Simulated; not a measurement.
# Pd3LuB, a composed functional: a self-consistent calculation at fixed positions

Program: an electronic-structure code (development build), plane waves with its own PAW datasets. The cell is strained, with displaced atoms. It was generated, and needn't be a real material.

## Input

Lengths are in Å, energies in eV and positions fractional. Keys for the starting density, mixing and convergence are left out.

```yaml
crystal:
  lattice:
    - [4.244488, -0.036331, -0.003985]
    - [-0.036331, 4.250666, 0.033326]
    - [-0.003985, 0.033326, 4.183991]
  atoms:
    - { symbol: Pd, position: [0.992937, 0.477617, 0.509854] }
    - { symbol: Pd, position: [0.497744, 0.999892, 0.477415] }
    - { symbol: Pd, position: [0.513658, 0.483272, 0.029107] }
    - { symbol: Lu, position: [0.00627, 0.997258, 0.003589] }
    - { symbol: B, position: [0.500706, 0.52418, 0.495416] }
kpoints:
  mp_grid: { grid: [4, 4, 4], shift: [0.5, 0.5, 0.5] }
magnetization:
  spin_polarized: false
scf:
  occupations: { method: fermi_dirac, width: 0.0325 }
  lower_state_search: "off"
hamiltonian:
  pseudopotentials: { kind: paw }
  xc: { exchange: { rpbe: 0.38, pbe: 0.62 }, correlation: pbe }
basis:
  ecutwfc: 420
```

## Result

- Free energy: -35823.5102 eV per cell, -7164.7020 eV per atom (its zero depends on the PAW datasets)
- Energy extrapolated to zero smearing: -35823.5017 eV per cell
- Valence electrons: 82
- k-points at the start of the run: 32
- Spin: not polarised

Electrons near each atom are the smooth valence density's integral over a sphere (radii in Å: Pd 1.40, Lu 1.40, B 1.15). The spheres may overlap, only waves up to 11 Å⁻¹ are summed, and the values aren't ionic charges.

| Atom | Electrons |
|---|---|
| Pd 1 | 17.54 |
| Pd 2 | 17.57 |
| Pd 3 | 17.60 |
| Lu 4 | 22.86 |
| B 5 | 3.31 |

Long-wave Fourier components of the smooth valence density, as its integral over the cell times exp(-iG·r), in electrons:

| h k l | d, Å | Re | Im |
|---|---|---|---|
| 0 1 0 | 4.250 | 4.07 | -2.85 |
| 1 0 0 | 4.244 | 3.85 | 0.88 |
| 0 0 1 | 4.184 | 3.76 | -4.26 |
| 1 -1 0 | 3.029 | 6.63 | -2.00 |
| 0 1 1 | 3.005 | 6.93 | -0.12 |
| 1 0 -1 | 2.982 | 6.82 | -4.18 |
| 1 1 0 | 2.978 | 6.95 | -2.72 |
| 1 0 1 | 2.977 | 7.03 | 4.08 |
| 0 1 -1 | 2.958 | 7.10 | 1.08 |
| 1 -1 -1 | 2.468 | 43.1 | -2.26 |
| 1 -1 1 | 2.439 | 41.7 | -4.89 |
| 1 1 1 | 2.437 | 42.3 | 0.56 |
| 1 1 -1 | 2.415 | 41.7 | 3.23 |
| 0 2 0 | 2.125 | 37.5 | 4.19 |

This state isn't known to be the ground state.
